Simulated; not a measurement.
# BiO8Cd2Au, PBE: a self-consistent calculation at fixed positions

Program: an electronic-structure code (development build), plane waves with its own PAW datasets. The cell is a known structure type with other elements put in, at an estimated volume. It was generated, and needn't be a real material.

## Input

Lengths are in Å, energies in eV and positions fractional. Keys for the starting density, mixing and convergence are left out.

```yaml
crystal:
  lattice:
    - [0.0, 5.457979, 0.0]
    - [5.457979, 0.0, 0.0]
    - [2.728989, 2.728989, -6.364524]
  atoms:
    - { symbol: Bi, position: [0.5, 0.5, 0.0] }
    - { symbol: O, position: [0.2014, 0.3248, 0.8494] }
    - { symbol: O, position: [0.6752, 0.0508, 0.1506] }
    - { symbol: O, position: [0.9492, 0.8258, 0.8494] }
    - { symbol: O, position: [0.1742, 0.7986, 0.1506] }
    - { symbol: Cd, position: [0.0, 0.0, 0.0] }
    - { symbol: O, position: [0.7886, 0.4021, 0.6616] }
    - { symbol: O, position: [0.5979, 0.4502, 0.3384] }
    - { symbol: O, position: [0.5498, 0.9363, 0.6616] }
    - { symbol: O, position: [0.0637, 0.2114, 0.3384] }
    - { symbol: Au, position: [0.25, 0.75, 0.5] }
    - { symbol: Cd, position: [0.75, 0.25, 0.5] }
kpoints:
  mp_grid: { grid: [4, 4, 3], shift: [0.5, 0.5, 0.0] }
magnetization:
  spin_polarized: false
scf:
  occupations: { method: cold, width: 0.0138 }
  lower_state_search: "off"
hamiltonian:
  pseudopotentials: { kind: paw }
  xc: pbe
basis:
  ecutwfc: 420
```

## Result

- Free energy: -46562.4846 eV per cell, -3880.2070 eV per atom (its zero depends on the PAW datasets)
- Energy extrapolated to zero smearing: -46562.4843 eV per cell
- Valence electrons: 122
- k-points at the start of the run: 24
- Spin: not polarised

Electrons near each atom are the smooth valence density's integral over a sphere (radii in Å: Bi 1.40, O 0.95, Cd 1.40, Au 1.40). The spheres may overlap, only waves up to 11 Å⁻¹ are summed, and the values aren't ionic charges.

| Atom | Electrons |
|---|---|
| Bi 1 | 12.31 |
| O 2 | 5.54 |
| O 3 | 5.54 |
| O 4 | 5.54 |
| O 5 | 5.54 |
| Cd 6 | 20.48 |
| O 7 | 5.57 |
| O 8 | 5.57 |
| O 9 | 5.57 |
| O 10 | 5.57 |
| Au 11 | 17.28 |
| Cd 12 | 20.88 |

Long-wave Fourier components of the smooth valence density, as its integral over the cell times exp(-iG·r), in electrons:

| h k l | d, Å | Re | Im |
|---|---|---|---|
| 0 0 1 | 6.364 | -3.07 | 0.00 |
| 0 1 0 | 5.016 | 9.09 | -5.65 |
| 1 0 0 | 5.016 | 9.09 | 5.65 |
| 0 1 1 | 5.016 | 9.09 | 5.65 |
| 1 0 1 | 5.016 | 9.09 | -5.65 |
| 1 -1 0 | 3.859 | -5.75 | 0.00 |
| 1 1 1 | 3.859 | -5.75 | 0.00 |
| 0 1 2 | 3.350 | 12.4 | -8.31 |
| 1 0 2 | 3.350 | 12.4 | 8.31 |
| 0 1 -1 | 3.350 | 12.4 | 8.31 |
| 1 0 -1 | 3.350 | 12.4 | -8.31 |
| 1 -1 1 | 3.300 | 49.8 | 0.05 |
| 1 -1 -1 | 3.300 | 49.8 | -0.05 |
| 1 1 0 | 3.300 | 49.8 | 0.06 |

This state isn't known to be the ground state.
